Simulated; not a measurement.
# Sr2Ni2O4, r2SCAN: a self-consistent calculation at fixed positions

Program: an electronic-structure code (development build), plane waves with its own PAW datasets. The cell is strained, with displaced atoms. It was generated, and needn't be a real material.

## Input

Lengths are in Å, energies in eV and positions fractional. Keys for the starting density, mixing and convergence are left out.

```yaml
crystal:
  lattice:
    - [3.658014, 0.057399, 0.026179]
    - [1.697875, -7.913977, 0.004006]
    - [-0.028621, -0.004347, -3.795744]
  atoms:
    - { symbol: Sr, position: [0.343145, 0.349317, 0.738262] }
    - { symbol: Sr, position: [0.648158, 0.669521, 0.228573] }
    - { symbol: Ni, position: [0.065974, 0.871174, 0.747518] }
    - { symbol: Ni, position: [0.952763, 0.125199, 0.248917] }
    - { symbol: O, position: [0.910234, 0.11697, 0.761706] }
    - { symbol: O, position: [0.050542, 0.888947, 0.261694] }
    - { symbol: O, position: [0.18177, 0.643705, 0.746755] }
    - { symbol: O, position: [0.79335, 0.363387, 0.278435] }
kpoints:
  mp_grid: { grid: [5, 3, 5], shift: [0.0, 0.5, 0.0] }
magnetization:
  spin_polarized: false
scf:
  occupations: { method: fermi_dirac }
  lower_state_search: "off"
hamiltonian:
  pseudopotentials: { kind: paw }
  xc: r2scan
basis:
  ecutwfc: 500
```

## Result

- Free energy: -21080.7081 eV per cell, -2635.0885 eV per atom (its zero depends on the PAW datasets)
- Energy extrapolated to zero smearing: -21080.6718 eV per cell
- Valence electrons: 80
- k-points at the start of the run: 38
- Spin: not polarised

Electrons near each atom are the smooth valence density's integral over a sphere (radii in Å: Sr 1.40, Ni 1.38, O 0.95). The spheres may overlap, only waves up to 11 Å⁻¹ are summed, and the values aren't ionic charges.

| Atom | Electrons |
|---|---|
| Sr 1 | 8.18 |
| Sr 2 | 8.16 |
| Ni 3 | 18.45 |
| Ni 4 | 18.33 |
| O 5 | 5.73 |
| O 6 | 5.76 |
| O 7 | 5.75 |
| O 8 | 5.70 |

Long-wave Fourier components of the smooth valence density, as its integral over the cell times exp(-iG·r), in electrons:

| h k l | d, Å | Re | Im |
|---|---|---|---|
| 0 1 0 | 7.940 | 16.0 | 0.80 |
| 0 2 0 | 3.970 | -6.55 | 0.66 |
| 0 0 1 | 3.795 | -0.79 | 0.13 |
| 1 0 0 | 3.588 | 32.9 | -0.41 |
| 1 1 0 | 3.538 | 36.2 | 0.17 |
| 0 1 1 | 3.427 | -12.2 | 0.06 |
| 0 1 -1 | 3.422 | 13.0 | 1.61 |
| 1 -1 0 | 3.055 | 15.3 | -0.32 |
| 1 2 0 | 2.964 | 13.5 | -1.00 |
| 0 2 1 | 2.746 | -16.8 | -2.78 |
| 0 2 -1 | 2.741 | 16.5 | -1.93 |
| 0 3 0 | 2.647 | -8.11 | -2.28 |
| 1 0 -1 | 2.627 | -19.9 | 0.55 |
| 1 1 -1 | 2.606 | 22.1 | -1.08 |

This state isn't known to be the ground state.
